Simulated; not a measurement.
# SnMn3N, r2SCANh: a self-consistent calculation at fixed positions

Program: an electronic-structure code (development build), plane waves with its own PAW datasets. The cell is strained, with displaced atoms. It was generated, and needn't be a real material.

## Input

Lengths are in Å, energies in eV and positions fractional. Keys for the starting density, mixing and convergence are left out.

```yaml
crystal:
  lattice:
    - [4.106863, 0.011977, -0.011573]
    - [0.011977, 4.09601, -0.017892]
    - [-0.011573, -0.017892, 4.095486]
  atoms:
    - { symbol: Sn, position: [0.007132, 0.01696, 0.987269], spin: 0.0 }
    - { symbol: Mn, position: [0.005329, 0.516892, 0.495342], spin: 4.5 }
    - { symbol: Mn, position: [0.476671, 0.986107, 0.485623], spin: -4.5 }
    - { symbol: Mn, position: [0.492658, 0.50483, 0.006502], spin: 4.5 }
    - { symbol: "N", position: [0.47591, 0.496145, 0.489283], spin: 0.0 }
kpoints:
  mp_grid: { grid: [3, 3, 3], shift: [0, 0, 0] }
magnetization:
  spin_polarized: true
scf:
  occupations: { method: fermi_dirac, width: 0.0811 }
hamiltonian:
  pseudopotentials: { kind: paw }
  xc: r2scanh
basis:
  ecutwfc: 500
```

## Result

The hybrid ran on the mesh above. Its free energy and density were then corrected to a 5×5×5 mesh, by adding the change that an r2SCAN run showed between the two meshes.

- Free energy: -18134.7528 eV per cell, -3626.9506 eV per atom (its zero depends on the PAW datasets)
- Valence electrons: 64
- k-points at the start of the run: 14
- Spin: collinear
- Total spin moment of the cell: about 4.1 μB

Electrons near each atom are the smooth valence density's integral over a sphere (radii in Å: Sn 1.40, Mn 1.40, N 1.02). The spheres may overlap, only waves up to 11 Å⁻¹ are summed, and the values aren't ionic charges. The spin moments are the program's own, from other spheres that don't overlap.

| Atom | Electrons | Spin moment, μB |
|---|---|---|
| Sn 1 | 12.53 | -0.06 |
| Mn 2 | 14.55 | 3.39 |
| Mn 3 | 14.57 | -3.37 |
| Mn 4 | 14.52 | 3.46 |
| N 5 | 5.09 | 0.00 |

Long-wave Fourier components of the smooth valence density, as its integral over the cell times exp(-iG·r), in electrons:

| h k l | d, Å | Re | Im |
|---|---|---|---|
| 1 0 0 | 4.107 | -5.75 | -3.82 |
| 0 1 0 | 4.096 | -5.85 | 1.52 |
| 0 0 1 | 4.095 | -5.90 | -1.40 |
| 0 1 -1 | 2.909 | 0.88 | -3.08 |
| 1 1 0 | 2.909 | 1.37 | -1.40 |
| 1 0 -1 | 2.908 | 1.10 | -0.38 |
| 1 0 1 | 2.892 | 0.73 | 3.40 |
| 1 -1 0 | 2.892 | 1.07 | 0.35 |
| 0 1 1 | 2.884 | 1.24 | -1.76 |
| 1 1 -1 | 2.383 | 29.8 | -1.50 |
| 1 -1 1 | 2.365 | 29.8 | 2.87 |
| 1 1 1 | 2.360 | 29.5 | 0.48 |
| 1 -1 -1 | 2.360 | 29.8 | 0.85 |
| 2 0 0 | 2.053 | 30.3 | 2.60 |

This state isn't known to be the ground state.
